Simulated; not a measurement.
# CoSc, PBE: a self-consistent calculation at fixed positions

Program: an electronic-structure code (development build), plane waves with its own PAW datasets. The system is an isolated atom, molecule or cluster in a periodic box.

## Input

Lengths are in Å, energies in eV and positions fractional. Keys for the starting density, mixing and convergence are left out.

```yaml
crystal:
  lattice:
    - [10.008942, 0.0, 0.0]
    - [0.0, 11.582251, 0.0]
    - [0.0, 0.0, 10.747824]
  atoms:
    - { symbol: Co, position: [0.615931358, 0.339889172, 0.383629753], spin: 3.0 }
    - { symbol: Sc, position: [0.384068642, 0.660110828, 0.616370247], spin: 1.0 }
kpoints:
  mp_grid: { grid: [1, 1, 1], shift: [0.0, 0.0, 0.0] }
magnetization:
  spin_polarized: true
scf:
  occupations: { method: fermi_dirac, width: 0.0196 }
hamiltonian:
  pseudopotentials: { kind: paw }
  xc: pbe
basis:
  ecutwfc: 420
```

## Result

- Free energy: -7252.9920 eV per cell, -3626.4960 eV per atom (its zero depends on the PAW datasets)
- Energy extrapolated to zero smearing: -7252.9917 eV per cell
- Valence electrons: 28
- k-points at the start of the run: 1
- Spin: collinear
- Total spin moment of the cell: about 4.0 μB

Electrons near each atom are the smooth valence density's integral over a sphere (radii in Å: Co 1.39, Sc 1.40). The spheres may overlap, only waves up to 11 Å⁻¹ are summed, and the values aren't ionic charges. The spin moments are the program's own, from other spheres that don't overlap.

| Atom | Electrons | Spin moment, μB |
|---|---|---|
| Co 1 | 15.73 | 2.78 |
| Sc 2 | 9.24 | 1.09 |

Long-wave Fourier components of the smooth valence density, as its integral over the cell times exp(-iG·r), in electrons:

| h k l | d, Å | Re | Im |
|---|---|---|---|
| 0 1 0 | 11.582 | -14.5 | -5.38 |
| 0 0 1 | 10.748 | -20.0 | -4.25 |
| 1 0 0 | 10.009 | -19.9 | 4.25 |
| 0 1 1 | 7.878 | -4.23 | 6.38 |
| 0 1 -1 | 7.878 | 24.9 | 1.74 |
| 1 1 0 | 7.573 | 24.7 | 1.76 |
| 1 -1 0 | 7.573 | -4.13 | -6.39 |
| 1 0 1 | 7.325 | 25.5 | 0.02 |
| 1 0 -1 | 7.325 | 2.89 | -6.42 |
| 1 1 1 | 6.191 | -13.2 | -5.45 |
| 1 1 -1 | 6.191 | -22.2 | 2.83 |
| 1 -1 1 | 6.191 | -13.3 | 5.44 |
| 1 -1 -1 | 6.191 | 19.3 | 4.11 |
| 0 2 0 | 5.791 | -10.4 | 5.88 |

This state isn't known to be the ground state.
